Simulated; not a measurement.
# Cs2Ru2I6, a composed functional: a self-consistent calculation at fixed positions

Program: an electronic-structure code (development build), plane waves with its own PAW datasets. The cell is a known structure type with other elements put in, at an estimated volume. It was generated, and needn't be a real material.

## Input

Lengths are in Å, energies in eV and positions fractional. Keys for the starting density, mixing and convergence are left out.

```yaml
crystal:
  lattice:
    - [8.051995, 0.0, 0.0]
    - [-4.025998, 6.973235, 0.0]
    - [0.0, 0.0, 6.745543]
  atoms:
    - { symbol: Cs, position: [0.3333, 0.6667, 0.75] }
    - { symbol: Cs, position: [0.6666, 0.3333, 0.25] }
    - { symbol: Ru, position: [0.0, 0.0, 0.0] }
    - { symbol: Ru, position: [0.0, 0.0, 0.5] }
    - { symbol: I, position: [0.15948, 0.31895, 0.25] }
    - { symbol: I, position: [0.84053, 0.15948, 0.75] }
    - { symbol: I, position: [0.68105, 0.84053, 0.25] }
    - { symbol: I, position: [0.84052, 0.68105, 0.75] }
    - { symbol: I, position: [0.15947, 0.84052, 0.25] }
    - { symbol: I, position: [0.31895, 0.15947, 0.75] }
kpoints:
  mp_grid: { grid: [3, 3, 3], shift: [0.0, 0.0, 0.5] }
magnetization:
  spin_polarized: false
scf:
  occupations: { method: cold, width: 0.0447 }
  lower_state_search: "off"
hamiltonian:
  pseudopotentials: { kind: paw }
  xc: { exchange: r2scan, correlation: pbe }
basis:
  ecutwfc: 500
```

## Result

- Free energy: -68324.4257 eV per cell, -6832.4426 eV per atom (its zero depends on the PAW datasets)
- Energy extrapolated to zero smearing: -68324.4257 eV per cell
- Valence electrons: 152
- k-points at the start of the run: 8
- Spin: not polarised

Electrons near each atom are the smooth valence density's integral over a sphere (radii in Å: Cs 1.40, Ru 1.40, I 1.40). The spheres may overlap, only waves up to 11 Å⁻¹ are summed, and the values aren't ionic charges.

| Atom | Electrons |
|---|---|
| Cs 1 | 6.69 |
| Cs 2 | 6.69 |
| Ru 3 | 14.90 |
| Ru 4 | 14.90 |
| I 5 | 15.14 |
| I 6 | 15.14 |
| I 7 | 15.14 |
| I 8 | 15.14 |
| I 9 | 15.14 |
| I 10 | 15.14 |

Long-wave Fourier components of the smooth valence density, as its integral over the cell times exp(-iG·r), in electrons:

| h k l | d, Å | Re | Im |
|---|---|---|---|
| 0 1 0 | 6.973 | 41.9 | 0.00 |
| 1 0 0 | 6.973 | 41.9 | 0.00 |
| 1 -1 0 | 6.973 | 41.9 | 0.00 |
| 0 1 1 | 4.848 | 11.5 | 0.00 |
| 0 1 -1 | 4.848 | -11.5 | 0.00 |
| 1 0 1 | 4.848 | -11.5 | 0.00 |
| 1 0 -1 | 4.848 | 11.5 | 0.00 |
| 1 -1 1 | 4.848 | 11.5 | 0.00 |
| 1 -1 -1 | 4.848 | -11.5 | 0.00 |
| 1 1 0 | 4.026 | 8.40 | 0.00 |
| 1 -2 0 | 4.026 | 8.40 | 0.00 |
| 2 -1 0 | 4.026 | 8.40 | 0.01 |
| 0 2 0 | 3.487 | -15.9 | 0.00 |
| 2 0 0 | 3.487 | -15.9 | 0.00 |

This state isn't known to be the ground state.
